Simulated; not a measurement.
# GaTe, a composed functional: a self-consistent calculation at fixed positions

Program: an electronic-structure code (development build), plane waves with its own PAW datasets. The cell is a known structure type with other elements put in, then strained and with its atoms displaced. It was generated, and needn't be a real material.

## Input

Lengths are in Å, energies in eV and positions fractional. Keys for the starting density, mixing and convergence are left out.

```yaml
crystal:
  lattice:
    - [3.466754, -0.056486, 0.012376]
    - [-0.056486, 3.504168, 0.027293]
    - [0.012376, 0.027293, 3.507333]
  atoms:
    - { symbol: Ga, position: [0.956301, 0.951496, 0.998946] }
    - { symbol: Te, position: [0.534451, 0.563922, 0.4966] }
kpoints:
  mp_grid: { grid: [5, 5, 5], shift: [0.0, 0.0, 0.0] }
magnetization:
  spin_polarized: false
scf:
  occupations: { method: tetrahedron }
  lower_state_search: "off"
hamiltonian:
  pseudopotentials: { kind: paw }
  xc: { exchange: { pbe: 0.87, rpbe: 0.13 }, correlation: pbe }
basis:
  ecutwfc: 420
```

## Result

- Free energy: -10764.2012 eV per cell, -5382.1006 eV per atom (its zero depends on the PAW datasets)
- Valence electrons: 29
- k-points at the start of the run: 63
- Spin: not polarised

Electrons near each atom are the smooth valence density's integral over a sphere (radii in Å: Ga 1.40, Te 1.40). The spheres may overlap, only waves up to 11 Å⁻¹ are summed, and the values aren't ionic charges.

| Atom | Electrons |
|---|---|
| Ga 1 | 11.97 |
| Te 2 | 14.20 |

Long-wave Fourier components of the smooth valence density, as the integral over the cell of the density times exp(-iG·r), in electrons:

| h k l | d, Å | Re | Im |
|---|---|---|---|
| 0 0 1 | 3.507 | -0.82 | -0.16 |
| 0 1 0 | 3.502 | -0.43 | 7.09 |
| 1 0 0 | 3.465 | -0.91 | 4.90 |
| 1 -1 0 | 2.504 | 15.9 | 1.20 |
| 0 1 1 | 2.498 | 15.0 | -0.42 |
| 1 0 1 | 2.474 | 15.4 | 0.73 |
| 0 1 -1 | 2.459 | 14.7 | -0.80 |
| 1 0 -1 | 2.456 | 15.2 | 0.31 |
| 1 1 0 | 2.424 | 12.8 | -0.05 |
| 1 -1 -1 | 2.044 | 1.00 | -1.25 |
| 1 -1 1 | 2.032 | 1.06 | -1.42 |
| 1 1 1 | 2.009 | 0.82 | 7.19 |
| 1 1 -1 | 1.979 | 1.04 | 7.19 |
| 0 0 2 | 1.754 | 11.1 | 0.29 |

This state isn't known to be the ground state.
